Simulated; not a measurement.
# Te2Ni2, a composed functional: a self-consistent calculation at fixed positions

Program: an electronic-structure code (development build), plane waves with its own PAW datasets. The cell is a known structure type with other elements put in, then strained and with its atoms displaced. It was generated, and needn't be a real material.

## Input

Lengths are in Å, energies in eV and positions fractional. Keys for the starting density, mixing and convergence are left out.

```yaml
crystal:
  lattice:
    - [1.970099, 3.546492, 0.026134]
    - [-1.984108, 3.55458, -0.0073]
    - [0.047428, 0.015425, 5.542086]
  atoms:
    - { symbol: Te, position: [0.325617, 0.317462, 0.237265] }
    - { symbol: Te, position: [0.687253, 0.682234, 0.748486] }
    - { symbol: Ni, position: [0.993989, 0.057848, 0.001717] }
    - { symbol: Ni, position: [0.006566, 0.99372, 0.484327] }
kpoints:
  mp_grid: { grid: [5, 5, 3], shift: [0.0, 0.5, 0.0] }
magnetization:
  spin_polarized: false
scf:
  occupations: { method: fermi_dirac }
  lower_state_search: "off"
hamiltonian:
  pseudopotentials: { kind: paw }
  xc: { exchange: { slater: 0.49, pbe: 0.51 }, correlation: pbe }
basis:
  ecutwfc: 420
```

## Result

- Free energy: -25337.4098 eV per cell, -6334.3524 eV per atom (its zero depends on the PAW datasets)
- Energy extrapolated to zero smearing: -25337.3556 eV per cell
- Valence electrons: 68
- k-points at the start of the run: 38
- Spin: not polarised

Electrons near each atom are the smooth valence density's integral over a sphere (radii in Å: Te 1.40, Ni 1.38). The spheres may overlap, only waves up to 11 Å⁻¹ are summed, and the values aren't ionic charges.

| Atom | Electrons |
|---|---|
| Te 1 | 14.13 |
| Te 2 | 14.06 |
| Ni 3 | 17.65 |
| Ni 4 | 17.53 |

Long-wave Fourier components of the smooth valence density, as its integral over the cell times exp(-iG·r), in electrons:

| h k l | d, Å | Re | Im |
|---|---|---|---|
| 0 0 1 | 5.541 | 1.01 | -1.75 |
| 1 1 0 | 3.550 | 14.6 | -4.17 |
| 0 1 0 | 3.460 | 19.3 | -4.60 |
| 1 0 0 | 3.448 | 20.1 | 0.31 |
| 1 1 1 | 2.997 | 13.0 | -5.77 |
| 1 1 -1 | 2.982 | -15.0 | -1.64 |
| 0 1 -1 | 2.951 | 15.6 | -4.61 |
| 1 0 1 | 2.951 | -16.9 | -0.49 |
| 0 1 1 | 2.919 | -17.6 | -7.56 |
| 1 0 -1 | 2.905 | 16.2 | 1.15 |
| 0 0 2 | 2.771 | 8.64 | 0.73 |
| 1 1 2 | 2.190 | 31.0 | -1.19 |
| 1 0 2 | 2.179 | 27.0 | 2.15 |
| 1 1 -2 | 2.179 | 29.5 | -6.61 |

This state isn't known to be the ground state.
